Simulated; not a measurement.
# F6BaPb, PBE: a self-consistent calculation at fixed positions

Program: an electronic-structure code (development build), plane waves with its own PAW datasets. The cell is strained, with displaced atoms. It was generated, and needn't be a real material.

## Input

Lengths are in Å, energies in eV and positions fractional. Keys for the starting density, mixing and convergence are left out.

```yaml
crystal:
  lattice:
    - [5.077402, -0.028193, 0.057255]
    - [-0.631816, 4.964097, -0.03854]
    - [-0.543717, -0.697669, 4.921093]
  atoms:
    - { symbol: F, position: [0.26767, 0.27705, 0.856691] }
    - { symbol: F, position: [0.857245, 0.259372, 0.273978] }
    - { symbol: F, position: [0.280867, 0.860062, 0.286257] }
    - { symbol: F, position: [0.740029, 0.73643, 0.141411] }
    - { symbol: F, position: [0.732618, 0.143308, 0.734355] }
    - { symbol: F, position: [0.141417, 0.744431, 0.719889] }
    - { symbol: Ba, position: [0.498802, 0.503182, 0.495665] }
    - { symbol: Pb, position: [0.995406, 0.996627, 0.995791] }
kpoints:
  mp_grid: { grid: [4, 4, 4], shift: [0.5, 0.5, 0.5] }
magnetization:
  spin_polarized: false
scf:
  occupations: { method: methfessel_paxton, width: 0.0203 }
  lower_state_search: "off"
hamiltonian:
  pseudopotentials: { kind: paw }
  xc: pbe
basis:
  ecutwfc: 420
```

## Result

- Free energy: -22709.5899 eV per cell, -2838.6987 eV per atom (its zero depends on the PAW datasets)
- Energy extrapolated to zero smearing: -22709.5899 eV per cell
- Valence electrons: 66
- k-points at the start of the run: 32
- Spin: not polarised

Electrons near each atom are the smooth valence density's integral over a sphere (radii in Å: F 0.96, Ba 1.40, Pb 1.40). The spheres may overlap, only waves up to 11 Å⁻¹ are summed, and the values aren't ionic charges.

| Atom | Electrons |
|---|---|
| F 1 | 6.71 |
| F 2 | 6.72 |
| F 3 | 6.69 |
| F 4 | 6.74 |
| F 5 | 6.71 |
| F 6 | 6.72 |
| Ba 7 | 7.36 |
| Pb 8 | 12.42 |

Long-wave Fourier components of the smooth valence density, as the integral over the cell of the density times exp(-iG·r), in electrons:

| h k l | d, Å | Re | Im |
|---|---|---|---|
| 1 0 0 | 4.999 | 9.18 | 0.37 |
| 0 0 1 | 4.922 | 7.94 | 0.23 |
| 0 1 0 | 4.907 | 10.0 | 0.31 |
| 1 -1 0 | 3.791 | 5.51 | 0.59 |
| 0 1 -1 | 3.763 | 4.74 | -0.72 |
| 1 0 -1 | 3.731 | 5.03 | 0.65 |
| 1 0 1 | 3.320 | 17.2 | 1.78 |
| 1 1 0 | 3.270 | 17.1 | 0.61 |
| 0 1 1 | 3.245 | 16.3 | -0.54 |
| 1 -1 1 | 3.041 | 14.5 | 0.90 |
| 1 1 -1 | 2.973 | 11.6 | 0.60 |
| 1 -1 -1 | 2.967 | 13.2 | 0.18 |
| 1 1 1 | 2.529 | -19.8 | 1.78 |
| 2 0 0 | 2.500 | -12.6 | 1.63 |

This state isn't known to be the ground state.
